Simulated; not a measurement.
# B3N6TmSr4, PBE: a self-consistent calculation at fixed positions

Program: an electronic-structure code (development build), plane waves with its own PAW datasets. The cell is a known structure type with other elements put in, then strained and with its atoms displaced. It was generated, and needn't be a real material.

## Input

Lengths are in Å, energies in eV and positions fractional. Keys for the starting density, mixing and convergence are left out.

```yaml
crystal:
  lattice:
    - [-3.750984, 3.822923, 3.7315]
    - [3.750449, -3.738841, 3.646884]
    - [3.689432, 3.677289, -3.647419]
  atoms:
    - { symbol: B, position: [0.001603, 0.486859, 0.504427] }
    - { symbol: B, position: [0.501314, 0.000322, 0.49123] }
    - { symbol: B, position: [0.505759, 0.507186, 0.994992] }
    - { symbol: "N", position: [0.993273, 0.323127, 0.330399] }
    - { symbol: "N", position: [0.325706, 0.004076, 0.321793] }
    - { symbol: "N", position: [0.002154, 0.680402, 0.669147] }
    - { symbol: "N", position: [0.682004, 0.012961, 0.67329] }
    - { symbol: "N", position: [0.334877, 0.340732, 0.002026] }
    - { symbol: "N", position: [0.676571, 0.670534, 0.999012] }
    - { symbol: Tm, position: [0.988533, 0.990176, 0.999978] }
    - { symbol: Sr, position: [0.507519, 0.510434, 0.511536] }
    - { symbol: Sr, position: [0.499615, 0.991697, 0.995416] }
    - { symbol: Sr, position: [0.987575, 0.998003, 0.487616] }
    - { symbol: Sr, position: [0.996333, 0.503277, 0.990436] }
kpoints:
  mp_grid: { grid: [4, 4, 4], shift: [0.0, 0.5, 0.5] }
magnetization:
  spin_polarized: false
scf:
  occupations: { method: fermi_dirac }
  lower_state_search: "off"
hamiltonian:
  pseudopotentials: { kind: paw }
  xc: pbe
basis:
  ecutwfc: 420
```

## Result

- Free energy: -29872.8695 eV per cell, -2133.7764 eV per atom (its zero depends on the PAW datasets)
- Energy extrapolated to zero smearing: -29872.7125 eV per cell
- Valence electrons: 102
- k-points at the start of the run: 32
- Spin: not polarised

Electrons near each atom are the smooth valence density's integral over a sphere (radii in Å: B 1.15, N 1.02, Tm 1.40, Sr 1.40). The spheres may overlap, only waves up to 11 Å⁻¹ are summed, and the values aren't ionic charges.

| Atom | Electrons |
|---|---|
| B 1 | 4.89 |
| B 2 | 4.64 |
| B 3 | 5.19 |
| N 4 | 5.27 |
| N 5 | 5.16 |
| N 6 | 5.13 |
| N 7 | 5.16 |
| N 8 | 5.17 |
| N 9 | 5.34 |
| Tm 10 | 21.18 |
| Sr 11 | 8.15 |
| Sr 12 | 8.14 |
| Sr 13 | 8.17 |
| Sr 14 | 8.16 |

Long-wave Fourier components of the smooth valence density, as its integral over the cell times exp(-iG·r), in electrons:

| h k l | d, Å | Re | Im |
|---|---|---|---|
| 1 -1 0 | 5.325 | 18.5 | 0.88 |
| 1 0 0 | 5.319 | 18.5 | 2.97 |
| 0 1 0 | 5.239 | 18.2 | 1.97 |
| 0 0 1 | 5.238 | 18.3 | 0.55 |
| 1 0 -1 | 5.238 | 17.8 | 1.18 |
| 0 1 -1 | 5.200 | 17.9 | 3.40 |
| 1 -1 1 | 3.749 | 11.2 | -0.91 |
| 1 -1 -1 | 3.720 | 11.3 | 0.05 |
| 1 1 -1 | 3.688 | 11.3 | 2.16 |
| 2 -1 0 | 3.089 | 3.51 | 1.77 |
| 2 -1 -1 | 3.065 | 4.37 | 0.90 |
| 1 0 1 | 3.055 | 3.37 | 0.35 |
| 2 0 -1 | 3.055 | 3.61 | 2.20 |
| 1 -2 1 | 3.042 | 3.86 | -0.88 |

This state isn't known to be the ground state.
